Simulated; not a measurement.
# Ag4Bi4S8, r2SCAN: a self-consistent calculation at fixed positions

Program: an electronic-structure code (development build), plane waves with its own PAW datasets. The cell is a known structure type with other elements put in, then strained and with its atoms displaced. It was generated, and needn't be a real material.

## Input

Lengths are in Å, energies in eV and positions fractional. Keys for the starting density, mixing and convergence are left out.

```yaml
crystal:
  lattice:
    - [6.441703, -0.012118, 0.053127]
    - [-0.007726, 4.120854, 0.027357]
    - [0.126001, 0.101761, 15.188874]
  atoms:
    - { symbol: Ag, position: [0.73617, 0.738617, 0.182451] }
    - { symbol: Ag, position: [0.75573, 0.193086, 0.655797] }
    - { symbol: Ag, position: [0.24562, 0.666085, 0.326296] }
    - { symbol: Ag, position: [0.260047, 0.250462, 0.842622] }
    - { symbol: Bi, position: [0.214856, 0.279653, 0.056176] }
    - { symbol: Bi, position: [0.278182, 0.79326, 0.558319] }
    - { symbol: Bi, position: [0.729232, 0.188726, 0.427055] }
    - { symbol: Bi, position: [0.790562, 0.758154, 0.930801] }
    - { symbol: S, position: [0.603492, 0.266138, 0.113257] }
    - { symbol: S, position: [0.873904, 0.783619, 0.599778] }
    - { symbol: S, position: [0.112386, 0.248752, 0.390953] }
    - { symbol: S, position: [0.378001, 0.754479, 0.883339] }
    - { symbol: S, position: [0.111058, 0.730908, 0.1641] }
    - { symbol: S, position: [0.386493, 0.224099, 0.675465] }
    - { symbol: S, position: [0.644384, 0.730574, 0.331414] }
    - { symbol: S, position: [0.905259, 0.206435, 0.806592] }
kpoints:
  mp_grid: { grid: [3, 5, 2], shift: [0.0, 0.5, 0.0] }
magnetization:
  spin_polarized: false
scf:
  occupations: { method: fermi_dirac }
  lower_state_search: "off"
hamiltonian:
  pseudopotentials: { kind: paw }
  xc: r2scan
basis:
  ecutwfc: 500
```

## Result

- Free energy: -87307.1678 eV per cell, -5456.6980 eV per atom (its zero depends on the PAW datasets)
- Energy extrapolated to zero smearing: -87307.1610 eV per cell
- Valence electrons: 184
- k-points at the start of the run: 16
- Spin: not polarised

Electrons near each atom are the smooth valence density's integral over a sphere (radii in Å: Ag 1.40, Bi 1.40, S 1.32). The spheres may overlap, only waves up to 11 Å⁻¹ are summed, and the values aren't ionic charges.

| Atom | Electrons |
|---|---|
| Ag 1 | 18.26 |
| Ag 2 | 18.49 |
| Ag 3 | 18.24 |
| Ag 4 | 18.39 |
| Bi 5 | 12.65 |
| Bi 6 | 12.61 |
| Bi 7 | 12.76 |
| Bi 8 | 12.56 |
| S 9 | 5.29 |
| S 10 | 5.62 |
| S 11 | 5.52 |
| S 12 | 5.44 |
| S 13 | 5.33 |
| S 14 | 5.28 |
| S 15 | 5.49 |
| S 16 | 5.28 |

Long-wave Fourier components of the smooth valence density, as the integral over the cell of the density times exp(-iG·r), in electrons:

| h k l | d, Å | Re | Im |
|---|---|---|---|
| 0 0 1 | 15.186 | -1.81 | -2.20 |
| 0 0 2 | 7.593 | -7.51 | 3.41 |
| 1 0 0 | 6.441 | 1.43 | 0.07 |
| 1 0 1 | 5.965 | 4.20 | -5.22 |
| 1 0 -1 | 5.895 | -0.02 | -6.38 |
| 0 0 3 | 5.062 | 0.52 | 10.2 |
| 1 0 2 | 4.952 | 27.2 | -2.83 |
| 1 0 -2 | 4.872 | -23.1 | -5.11 |
| 0 1 0 | 4.121 | 3.06 | -0.47 |
| 1 0 3 | 4.013 | -1.91 | 0.51 |
| 0 1 1 | 3.990 | 29.6 | 14.5 |
| 0 1 -1 | 3.963 | -45.2 | -15.8 |
| 1 0 -3 | 3.948 | 2.98 | 2.60 |
| 0 0 4 | 3.797 | -46.1 | -1.28 |

This state isn't known to be the ground state.
